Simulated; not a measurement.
# I6Y2, a composed functional: a self-consistent calculation at fixed positions

Program: an electronic-structure code (development build), plane waves with its own PAW datasets. The cell is a slab in vacuum. It was generated, and needn't be a real material.

## Input

Lengths are in Å, energies in eV and positions fractional. Keys for the starting density, mixing and convergence are left out.

```yaml
crystal:
  lattice:
    - [7.40364, 0.0, 0.0]
    - [-3.506715, 6.475596, 0.0]
    - [0.0, 0.0, 20.64834096]
  atoms:
    - { symbol: I, position: [0.001025, 0.67078, 0.41524054] }
    - { symbol: I, position: [0.348062, 0.323739, 0.41165535] }
    - { symbol: I, position: [0.684858, 0.007976, 0.41221696] }
    - { symbol: I, position: [0.699954, 0.650604, 0.58712128] }
    - { symbol: I, position: [0.34639, 0.992249, 0.58834465] }
    - { symbol: I, position: [0.012847, 0.316557, 0.58642908] }
    - { symbol: "Y", position: [0.031176, 0.008597, 0.4976534] }
    - { symbol: "Y", position: [0.686592, 0.347011, 0.503457] }
kpoints:
  mp_grid: { grid: [3, 3, 1], shift: [0.5, 0.0, 0.0] }
magnetization:
  spin_polarized: false
scf:
  occupations: { method: fermi_dirac }
  lower_state_search: "off"
hamiltonian:
  pseudopotentials: { kind: paw }
  xc: { exchange: r2scan, correlation: pbesol }
efield:
  axis: 3
  dipole_correction: true
basis:
  ecutwfc: 500
```

## Result

- Free energy: -52973.3014 eV per cell, -6621.6627 eV per atom (its zero depends on the PAW datasets)
- Energy extrapolated to zero smearing: -52973.3014 eV per cell
- Valence electrons: 124
- k-points at the start of the run: 5
- Spin: not polarised

Electrons near each atom are the smooth valence density's integral over a sphere (radii in Å: I 1.40, Y 1.40). The spheres may overlap, only waves up to 11 Å⁻¹ are summed, and the values aren't ionic charges.

| Atom | Electrons |
|---|---|
| I 1 | 15.17 |
| I 2 | 15.15 |
| I 3 | 15.13 |
| I 4 | 15.18 |
| I 5 | 15.14 |
| I 6 | 15.16 |
| Y 7 | 8.70 |
| Y 8 | 8.71 |

Long-wave Fourier components of the smooth valence density, as its integral over the cell times exp(-iG·r), in electrons:

| h k l | d, Å | Re | Im |
|---|---|---|---|
| 0 0 1 | 20.648 | -107 | 0.16 |
| 0 0 2 | 10.324 | 64.4 | -0.23 |
| 0 0 3 | 6.883 | -11.6 | 0.17 |
| 1 0 0 | 6.510 | 7.34 | 8.56 |
| 0 1 0 | 6.476 | 5.03 | -9.49 |
| 1 -1 0 | 6.344 | 5.06 | -12.9 |
| 1 0 1 | 6.209 | -6.89 | -7.47 |
| 1 0 -1 | 6.209 | -7.38 | -8.84 |
| 0 1 1 | 6.179 | -4.86 | 8.19 |
| 0 1 -1 | 6.179 | -4.36 | 9.67 |
| 1 -1 1 | 6.064 | -4.07 | 11.3 |
| 1 -1 -1 | 6.064 | -5.41 | 12.9 |
| 1 0 2 | 5.507 | 6.21 | 6.08 |
| 1 0 -2 | 5.507 | 6.83 | 8.06 |

This state isn't known to be the ground state.
